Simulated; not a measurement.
# P4W2, r2SCAN with spin-orbit coupling: a self-consistent calculation at fixed positions

Program: an electronic-structure code (development build), plane waves with its own PAW datasets. The cell is strained, with displaced atoms. It was generated, and needn't be a real material.

## Input

Lengths are in Å, energies in eV and positions fractional. Keys for the starting density, mixing and convergence are left out.

```yaml
crystal:
  lattice:
    - [3.196447, 0.014891, -0.014433]
    - [1.571969, -5.533143, -0.016783]
    - [0.02268, -0.008526, -5.030999]
  atoms:
    - { symbol: P, position: [0.40283, 0.144112, 0.867382] }
    - { symbol: P, position: [0.554909, 0.83426, 0.395557] }
    - { symbol: P, position: [0.290194, 0.428373, 0.208752] }
    - { symbol: P, position: [0.671261, 0.574556, 0.716544] }
    - { symbol: W, position: [0.063143, 0.830658, 0.05429] }
    - { symbol: W, position: [0.865289, 0.201379, 0.487018] }
kpoints:
  mp_grid: { grid: [6, 3, 4], shift: [0.0, 0.0, 0.5] }
magnetization:
  noncollinear: true
  spin_orbit: true
scf:
  occupations: { method: fermi_dirac, width: 0.0157 }
hamiltonian:
  pseudopotentials: { kind: paw_fr }
  xc: r2scan
basis:
  ecutwfc: 500
```

## Result

- Free energy: -23782.8341 eV per cell, -3963.8057 eV per atom (its zero depends on the PAW datasets)
- Energy extrapolated to zero smearing: -23782.8328 eV per cell
- Valence electrons: 48
- k-points at the start of the run: 36
- Spin: spinor wavefunctions, with every site's spin moment under 0.01 μB

Electrons near each atom are the smooth valence density's integral over a sphere (radii in Å: P 1.39, W 1.40). The spheres may overlap, only waves up to 11 Å⁻¹ are summed, and the values aren't ionic charges.

| Atom | Electrons |
|---|---|
| P 1 | 4.94 |
| P 2 | 5.25 |
| P 3 | 4.99 |
| P 4 | 4.85 |
| W 5 | 12.80 |
| W 6 | 12.73 |

Long-wave Fourier components of the smooth valence density, as its integral over the cell times exp(-iG·r), in electrons:

| h k l | d, Å | Re | Im |
|---|---|---|---|
| 0 1 0 | 5.540 | 6.46 | -0.58 |
| 0 0 1 | 5.031 | -0.84 | -4.12 |
| 0 1 1 | 3.731 | 3.98 | 11.1 |
| 0 1 -1 | 3.718 | -1.20 | 13.8 |
| 1 0 0 | 3.079 | 7.47 | 2.17 |
| 1 1 0 | 3.063 | 9.41 | 0.94 |
| 0 2 0 | 2.770 | -8.32 | 1.70 |
| 1 0 1 | 2.635 | -0.28 | -11.0 |
| 1 1 1 | 2.628 | 1.55 | 5.51 |
| 1 0 -1 | 2.617 | 3.46 | -5.76 |
| 1 1 -1 | 2.605 | -3.87 | 9.69 |
| 0 0 2 | 2.515 | 8.38 | -1.69 |
| 0 2 1 | 2.430 | 6.10 | 7.94 |
| 1 -1 0 | 2.428 | -1.17 | -0.60 |

This state isn't known to be the ground state.
